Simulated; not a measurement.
# RuNaO2, PBE: a self-consistent calculation at fixed positions

Program: an electronic-structure code (development build), plane waves with its own PAW datasets. The cell is a slab in vacuum. It was generated, and needn't be a real material.

## Input

Lengths are in Å, energies in eV and positions fractional. Keys for the starting density, mixing and convergence are left out.

```yaml
crystal:
  lattice:
    - [3.001654, 0.0, 0.0]
    - [-1.624502, -5.476253, 0.0]
    - [0.0, 0.0, 14.813499]
  atoms:
    - { symbol: Ru, position: [0.784905, 0.461223, 0.096011] }
    - { symbol: Na, position: [0.112804, 0.009143, 0.011485] }
    - { symbol: O, position: [0.395935, 0.673244, 0.070791] }
    - { symbol: O, position: [0.310685, 0.242813, 0.142771] }
kpoints:
  mp_grid: { grid: [6, 4, 1], shift: [0.0, 0.0, 0.0] }
magnetization:
  spin_polarized: false
scf:
  occupations: { method: fermi_dirac }
  lower_state_search: "off"
hamiltonian:
  pseudopotentials: { kind: paw }
  xc: pbe
basis:
  ecutwfc: 420
```

## Result

- Free energy: -8497.0548 eV per cell, -2124.2637 eV per atom (its zero depends on the PAW datasets)
- Energy extrapolated to zero smearing: -8496.9821 eV per cell
- Valence electrons: 37
- k-points at the start of the run: 14
- Spin: not polarised

Electrons near each atom are the smooth valence density's integral over a sphere (radii in Å: Ru 1.40, Na 1.40, O 0.95). The spheres may overlap, only waves up to 11 Å⁻¹ are summed, and the values aren't ionic charges.

| Atom | Electrons |
|---|---|
| Ru 1 | 15.77 |
| Na 2 | 8.27 |
| O 3 | 5.67 |
| O 4 | 5.65 |

Long-wave Fourier components of the smooth valence density, as the integral over the cell of the density times exp(-iG·r), in electrons:

| h k l | d, Å | Re | Im |
|---|---|---|---|
| 0 0 1 | 14.813 | 30.7 | -16.8 |
| 0 0 2 | 7.407 | 15.7 | -24.9 |
| 0 1 0 | 5.476 | -7.53 | -4.37 |
| 0 1 1 | 5.136 | -8.96 | 5.30 |
| 0 1 -1 | 5.136 | -0.96 | -9.56 |
| 0 0 3 | 4.938 | 1.04 | -21.9 |
| 0 1 2 | 4.403 | -2.84 | 14.1 |
| 0 1 -2 | 4.403 | 5.75 | -9.00 |
| 0 0 4 | 3.703 | -6.68 | -12.2 |
| 0 1 3 | 3.667 | 8.08 | 16.5 |
| 0 1 -3 | 3.667 | 9.20 | -5.34 |
| 0 1 4 | 3.068 | 17.7 | 10.9 |
| 0 1 -4 | 3.068 | 9.50 | -1.92 |
| 0 0 5 | 2.963 | -6.55 | -2.84 |

This state isn't known to be the ground state.
